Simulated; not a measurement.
# Ni2B2Ag, r2SCANh: a self-consistent calculation at fixed positions

Program: an electronic-structure code (development build), plane waves with its own PAW datasets. The cell is a known structure type with other elements put in, then strained and with its atoms displaced. It was generated, and needn't be a real material.

## Input

Lengths are in Å, energies in eV and positions fractional. Keys for the starting density, mixing and convergence are left out.

```yaml
crystal:
  lattice:
    - [-0.030885, 3.197237, -0.041156]
    - [2.969648, -0.030885, -0.100403]
    - [1.683206, 1.670824, -6.158074]
  atoms:
    - { symbol: Ni, position: [0.3582, 0.382113, 0.239208] }
    - { symbol: Ni, position: [0.642202, 0.618723, 0.736716] }
    - { symbol: B, position: [0.792684, 0.248689, 0.474752] }
    - { symbol: B, position: [0.217971, 0.750337, 0.488908] }
    - { symbol: Ag, position: [0.06841, 0.06404, 0.983745] }
kpoints:
  mp_grid: { grid: [4, 4, 2], shift: [0, 0, 0] }
magnetization:
  spin_polarized: false
scf:
  occupations: { method: cold, width: 0.0391 }
hamiltonian:
  pseudopotentials: { kind: paw }
  xc: r2scanh
basis:
  ecutwfc: 500
```

## Result

The hybrid ran on the mesh above. Its free energy and density were then corrected to a 6×6×3 mesh, by adding the change that an r2SCAN run showed between the two meshes.

- Free energy: -19602.8591 eV per cell, -3920.5718 eV per atom (its zero depends on the PAW datasets)
- Valence electrons: 61
- k-points at the start of the run: 20
- Spin: not polarised

Electrons near each atom are the smooth valence density's integral over a sphere (radii in Å: Ni 1.38, B 1.15, Ag 1.40). The spheres may overlap, only waves up to 11 Å⁻¹ are summed, and the values aren't ionic charges.

| Atom | Electrons |
|---|---|
| Ni 1 | 18.01 |
| Ni 2 | 17.97 |
| B 3 | 2.73 |
| B 4 | 2.72 |
| Ag 5 | 18.26 |

Long-wave Fourier components of the smooth valence density, as its integral over the cell times exp(-iG·r), in electrons:

| h k l | d, Å | Re | Im |
|---|---|---|---|
| 0 0 1 | 6.075 | 11.8 | 1.16 |
| 1 0 1 | 3.112 | -9.67 | -5.84 |
| 1 0 0 | 3.069 | -4.91 | -5.38 |
| 0 0 2 | 3.037 | -12.1 | -0.94 |
| 0 1 1 | 2.926 | -6.29 | -5.02 |
| 0 1 0 | 2.834 | -8.29 | -4.71 |
| 1 0 2 | 2.544 | 26.9 | -0.03 |
| 1 0 -1 | 2.475 | 28.0 | -6.84 |
| 0 1 2 | 2.475 | 28.8 | 0.63 |
| 0 1 -1 | 2.317 | 24.9 | -6.10 |
| 1 -1 0 | 2.197 | 30.5 | -0.18 |
| 1 1 1 | 2.150 | 27.8 | -4.61 |
| 1 -1 -1 | 2.087 | 6.23 | -1.05 |
| 1 1 2 | 2.073 | 9.06 | -4.79 |

This state isn't known to be the ground state.
